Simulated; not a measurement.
# O7Mg2Cu2, PBE: a self-consistent calculation at fixed positions

Program: an electronic-structure code (development build), plane waves with its own PAW datasets. The cell is disordered. It was generated, and needn't be a real material.

## Input

Lengths are in Å, energies in eV and positions fractional. Keys for the starting density, mixing and convergence are left out.

```yaml
crystal:
  lattice:
    - [4.67232, 0.200049, 1.666061]
    - [-0.453032, 5.122238, 0.290675]
    - [0.40576, 0.837087, 5.323643]
  atoms:
    - { symbol: O, position: [0.364813, 0.753672, 0.985477] }
    - { symbol: O, position: [0.61995, 0.05704, 0.853677] }
    - { symbol: O, position: [0.137038, 0.960873, 0.190003] }
    - { symbol: O, position: [0.467862, 0.313423, 0.690105] }
    - { symbol: O, position: [0.161543, 0.92012, 0.787219] }
    - { symbol: Mg, position: [0.047927, 0.382064, 0.050554] }
    - { symbol: Mg, position: [0.430288, 0.224753, 0.304894] }
    - { symbol: Cu, position: [0.147841, 0.635549, 0.52178] }
    - { symbol: Cu, position: [0.724096, 0.791707, 0.178962] }
    - { symbol: O, position: [0.661849, 0.680743, 0.692878] }
    - { symbol: O, position: [0.858763, 0.285038, 0.531827] }
kpoints:
  mp_grid: { grid: [4, 4, 4], shift: [0.5, 0.0, 0.0] }
magnetization:
  spin_polarized: false
scf:
  occupations: { method: fermi_dirac }
  lower_state_search: "off"
hamiltonian:
  pseudopotentials: { kind: paw }
  xc: pbe
basis:
  ecutwfc: 420
```

## Result

- Free energy: -21046.8865 eV per cell, -1913.3533 eV per atom (its zero depends on the PAW datasets)
- Energy extrapolated to zero smearing: -21046.7827 eV per cell
- Valence electrons: 100
- k-points at the start of the run: 32
- Spin: not polarised

Electrons near each atom are the smooth valence density's integral over a sphere (radii in Å: O 0.95, Mg 1.40, Cu 1.40). The spheres may overlap, only waves up to 11 Å⁻¹ are summed, and the values aren't ionic charges.

| Atom | Electrons |
|---|---|
| O 1 | 5.36 |
| O 2 | 5.33 |
| O 3 | 5.51 |
| O 4 | 5.36 |
| O 5 | 5.36 |
| Mg 6 | 8.95 |
| Mg 7 | 8.86 |
| Cu 8 | 18.30 |
| Cu 9 | 18.26 |
| O 10 | 5.32 |
| O 11 | 5.40 |

Long-wave Fourier components of the smooth valence density, as its integral over the cell times exp(-iG·r), in electrons:

| h k l | d, Å | Re | Im |
|---|---|---|---|
| 0 1 0 | 5.007 | -2.10 | 17.3 |
| 0 0 1 | 4.799 | -1.88 | -7.52 |
| 1 0 0 | 4.501 | 2.21 | -4.13 |
| 1 0 1 | 4.312 | 1.51 | 7.66 |
| 0 1 1 | 3.956 | 18.7 | -3.14 |
| 1 -1 0 | 3.565 | -5.14 | 1.42 |
| 1 1 1 | 3.433 | -11.6 | 0.20 |
| 1 1 0 | 3.165 | -12.2 | 12.1 |
| 1 -1 1 | 3.124 | 15.1 | -4.20 |
| 0 1 -1 | 3.121 | 9.41 | 6.26 |
| 1 0 -1 | 2.755 | -10.3 | 10.0 |
| 1 -1 -1 | 2.657 | 9.87 | 22.6 |
| 1 0 2 | 2.626 | 28.3 | -24.7 |
| 1 1 2 | 2.526 | 5.32 | 11.5 |

This state isn't known to be the ground state.
